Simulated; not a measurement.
# Cu36, r2SCAN: a self-consistent calculation at fixed positions

Program: an electronic-structure code (development build), plane waves with its own PAW datasets. The cell is a slab in vacuum. It was generated, and needn't be a real material.

## Input

Lengths are in Å, energies in eV and positions fractional. Keys for the starting density, mixing and convergence are left out.

```yaml
crystal:
  lattice:
    - [2.469825, 0.0, 0.0]
    - [1.216555, -2.153473, 0.0]
    - [0.0, 0.0, 87.78199768]
  atoms:
    - { symbol: Cu, position: [0.101147, 0.237854, 0.09683079] }
    - { symbol: Cu, position: [0.496732, 0.600455, 0.11675599] }
    - { symbol: Cu, position: [0.899369, 0.902516, 0.14171373] }
    - { symbol: Cu, position: [0.239239, 0.235417, 0.16320422] }
    - { symbol: Cu, position: [0.491427, 0.69448, 0.18793263] }
    - { symbol: Cu, position: [0.783109, 0.1367, 0.2111182] }
    - { symbol: Cu, position: [0.08315, 0.435078, 0.23626233] }
    - { symbol: Cu, position: [0.323895, 0.757612, 0.25516288] }
    - { symbol: Cu, position: [0.771691, 0.265757, 0.27678121] }
    - { symbol: Cu, position: [0.048191, 0.707701, 0.29882013] }
    - { symbol: Cu, position: [0.544663, 0.863436, 0.3236354] }
    - { symbol: Cu, position: [0.782476, 0.379059, 0.34766021] }
    - { symbol: Cu, position: [0.065074, 0.742269, 0.37286874] }
    - { symbol: Cu, position: [0.405791, 0.087235, 0.3911584] }
    - { symbol: Cu, position: [0.816138, 0.516905, 0.41764337] }
    - { symbol: Cu, position: [0.910344, 0.069314, 0.43758223] }
    - { symbol: Cu, position: [0.449031, 0.284296, 0.46274978] }
    - { symbol: Cu, position: [0.756088, 0.552734, 0.48836623] }
    - { symbol: Cu, position: [0.959941, 0.019002, 0.50871789] }
    - { symbol: Cu, position: [0.317767, 0.398634, 0.52814345] }
    - { symbol: Cu, position: [0.795646, 0.702557, 0.55793855] }
    - { symbol: Cu, position: [0.945095, 0.084058, 0.57664197] }
    - { symbol: Cu, position: [0.407039, 0.49382, 0.60066678] }
    - { symbol: Cu, position: [0.578657, 0.943696, 0.62234464] }
    - { symbol: Cu, position: [0.98001, 0.17545, 0.65033439] }
    - { symbol: Cu, position: [0.378833, 0.5728, 0.669556] }
    - { symbol: Cu, position: [0.465394, 0.076069, 0.69110114] }
    - { symbol: Cu, position: [0.015711, 0.467979, 0.71719381] }
    - { symbol: Cu, position: [0.419569, 0.708677, 0.7404955] }
    - { symbol: Cu, position: [0.717826, 0.046482, 0.76325267] }
    - { symbol: Cu, position: [0.959178, 0.675227, 0.78692909] }
    - { symbol: Cu, position: [0.278971, 0.965165, 0.80959745] }
    - { symbol: Cu, position: [0.599406, 0.269802, 0.82940165] }
    - { symbol: Cu, position: [0.991426, 0.592804, 0.85227104] }
    - { symbol: Cu, position: [0.23339, 0.100033, 0.87573863] }
    - { symbol: Cu, position: [0.609945, 0.388628, 0.90316921] }
kpoints:
  mp_grid: { grid: [8, 8, 1], shift: [0.0, 0.5, 0.0] }
magnetization:
  spin_polarized: false
scf:
  occupations: { method: fermi_dirac, width: 0.035 }
  lower_state_search: "off"
hamiltonian:
  pseudopotentials: { kind: paw }
  xc: r2scan
efield:
  axis: 3
  dipole_correction: true
basis:
  ecutwfc: 500
```

## Result

- Free energy: -238714.7788 eV per cell, -6630.9661 eV per atom (its zero depends on the PAW datasets)
- Energy extrapolated to zero smearing: -238714.7625 eV per cell
- Valence electrons: 684
- k-points at the start of the run: 32
- Spin: not polarised

Electrons near each atom are the smooth valence density's integral over a sphere (radii in Å: Cu 1.40). The spheres may overlap, only waves up to 11 Å⁻¹ are summed, and the values aren't ionic charges.

| Atom | Electrons |
|---|---|
| Cu 1 | 19.07 |
| Cu 2 | 19.25 |
| Cu 3 | 19.12 |
| Cu 4 | 19.09 |
| Cu 5 | 18.97 |
| Cu 6 | 18.99 |
| Cu 7 | 19.46 |
| Cu 8 | 19.67 |
| Cu 9 | 19.26 |
| Cu 10 | 19.05 |
| Cu 11 | 18.91 |
| Cu 12 | 18.92 |
| Cu 13 | 19.55 |
| Cu 14 | 19.50 |
| Cu 15 | 19.33 |
| Cu 16 | 19.32 |
| Cu 17 | 18.83 |
| Cu 18 | 19.21 |
| Cu 19 | 19.70 |
| Cu 20 | 19.17 |
| Cu 21 | 19.40 |
| Cu 22 | 19.57 |
| Cu 23 | 19.09 |
| Cu 24 | 18.96 |
| Cu 25 | 19.25 |
| Cu 26 | 19.60 |
| Cu 27 | 19.05 |
| Cu 28 | 18.98 |
| Cu 29 | 19.07 |
| Cu 30 | 19.07 |
| Cu 31 | 19.07 |
| Cu 32 | 19.38 |
| Cu 33 | 19.38 |
| Cu 34 | 19.06 |
| Cu 35 | 18.84 |
| Cu 36 | 18.57 |

Long-wave Fourier components of the smooth valence density, as its integral over the cell times exp(-iG·r), in electrons:

| h k l | d, Å | Re | Im |
|---|---|---|---|
| 0 0 1 | 87.782 | -134 | -3.05 |
| 0 0 2 | 43.891 | -118 | -2.72 |
| 0 0 3 | 29.261 | -89.1 | -2.27 |
| 0 0 4 | 21.945 | -51.1 | -6.11 |
| 0 0 5 | 17.556 | -20.2 | -5.49 |
| 0 0 6 | 14.630 | 1.96 | 6.06 |
| 0 0 7 | 12.540 | 20.4 | 19.7 |
| 0 0 8 | 10.973 | 33.7 | -2.14 |
| 0 0 9 | 9.754 | 20.2 | -8.41 |
| 0 0 10 | 8.778 | 24.4 | 5.17 |
| 0 0 11 | 7.980 | 2.52 | -7.42 |
| 0 0 12 | 7.315 | 21.4 | -9.09 |
| 0 0 13 | 6.753 | -26.7 | 12.3 |
| 0 0 14 | 6.270 | -18.5 | -17.7 |

This state isn't known to be the ground state.
